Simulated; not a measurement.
# Ni4Si2O8, a composed functional: a self-consistent calculation at fixed positions

Program: an electronic-structure code (development build), plane waves with its own PAW datasets. The cell matches entry 9005820 of the Crystallography Open Database, at 0.998 times its volume per atom.

## Input

Lengths are in Å, energies in eV and positions fractional. Keys for the starting density, mixing and convergence are left out.

```yaml
crystal:
  lattice:
    - [0.0, 4.04105072, 4.04105072]
    - [4.04105072, 0.0, 4.04105072]
    - [4.04105072, 4.04105072, 0.0]
  atoms:
    - { symbol: Ni, position: [0.625, 0.625, 0.625] }
    - { symbol: Ni, position: [0.125, 0.625, 0.625] }
    - { symbol: Ni, position: [0.625, 0.625, 0.125] }
    - { symbol: Ni, position: [0.625, 0.125, 0.625] }
    - { symbol: Si, position: [0.0, 0.0, 0.0] }
    - { symbol: Si, position: [0.25, 0.25, 0.25] }
    - { symbol: O, position: [0.3685, 0.3685, 0.3685] }
    - { symbol: O, position: [0.3555, 0.8815, 0.8815] }
    - { symbol: O, position: [0.3685, 0.3685, 0.8945] }
    - { symbol: O, position: [0.8815, 0.3555, 0.8815] }
    - { symbol: O, position: [0.8945, 0.3685, 0.3685] }
    - { symbol: O, position: [0.8815, 0.8815, 0.8815] }
    - { symbol: O, position: [0.3685, 0.8945, 0.3685] }
    - { symbol: O, position: [0.8815, 0.8815, 0.3555] }
kpoints:
  mp_grid: { grid: [4, 4, 4], shift: [0.0, 0.0, 0.0] }
magnetization:
  spin_polarized: false
scf:
  occupations: { method: fermi_dirac, width: 0.0192 }
  lower_state_search: "off"
hamiltonian:
  pseudopotentials: { kind: paw }
  xc: { exchange: rpw86, correlation: lyp }
basis:
  ecutwfc: 420
```

## Result

- Free energy: -29357.6888 eV per cell, -2096.9778 eV per atom (its zero depends on the PAW datasets)
- Energy extrapolated to zero smearing: -29357.6680 eV per cell
- Valence electrons: 128
- k-points at the start of the run: 8
- Spin: not polarised

Electrons near each atom are the smooth valence density's integral over a sphere (radii in Å: Ni 1.38, Si 1.40, O 0.95). The spheres may overlap, only waves up to 11 Å⁻¹ are summed, and the values aren't ionic charges.

| Atom | Electrons |
|---|---|
| Ni 1 | 17.67 |
| Ni 2 | 17.67 |
| Ni 3 | 17.67 |
| Ni 4 | 17.67 |
| Si 5 | 6.65 |
| Si 6 | 6.65 |
| O 7 | 5.85 |
| O 8 | 5.85 |
| O 9 | 5.85 |
| O 10 | 5.85 |
| O 11 | 5.85 |
| O 12 | 5.85 |
| O 13 | 5.85 |
| O 14 | 5.85 |

Long-wave Fourier components of the smooth valence density, as its integral over the cell times exp(-iG·r), in electrons:

| h k l | d, Å | Re | Im |
|---|---|---|---|
| 0 0 1 | 4.666 | -18.2 | 18.2 |
| 0 1 0 | 4.666 | -18.2 | 18.2 |
| 1 0 0 | 4.666 | -18.2 | 18.2 |
| 1 1 1 | 4.666 | -18.2 | -18.2 |
| 0 1 -1 | 2.857 | 1.78 | 0.00 |
| 1 0 -1 | 2.857 | 1.78 | 0.00 |
| 1 1 2 | 2.857 | 1.78 | 0.00 |
| 1 2 1 | 2.857 | 1.78 | 0.00 |
| 1 -1 0 | 2.857 | 1.78 | 0.00 |
| 2 1 1 | 2.857 | 1.78 | 0.00 |
| 0 1 2 | 2.437 | 18.1 | 18.1 |
| 0 2 1 | 2.437 | 18.1 | 18.1 |
| 1 0 2 | 2.437 | 18.1 | 18.1 |
| 1 1 -1 | 2.437 | 18.1 | -18.1 |

This state isn't known to be the ground state.
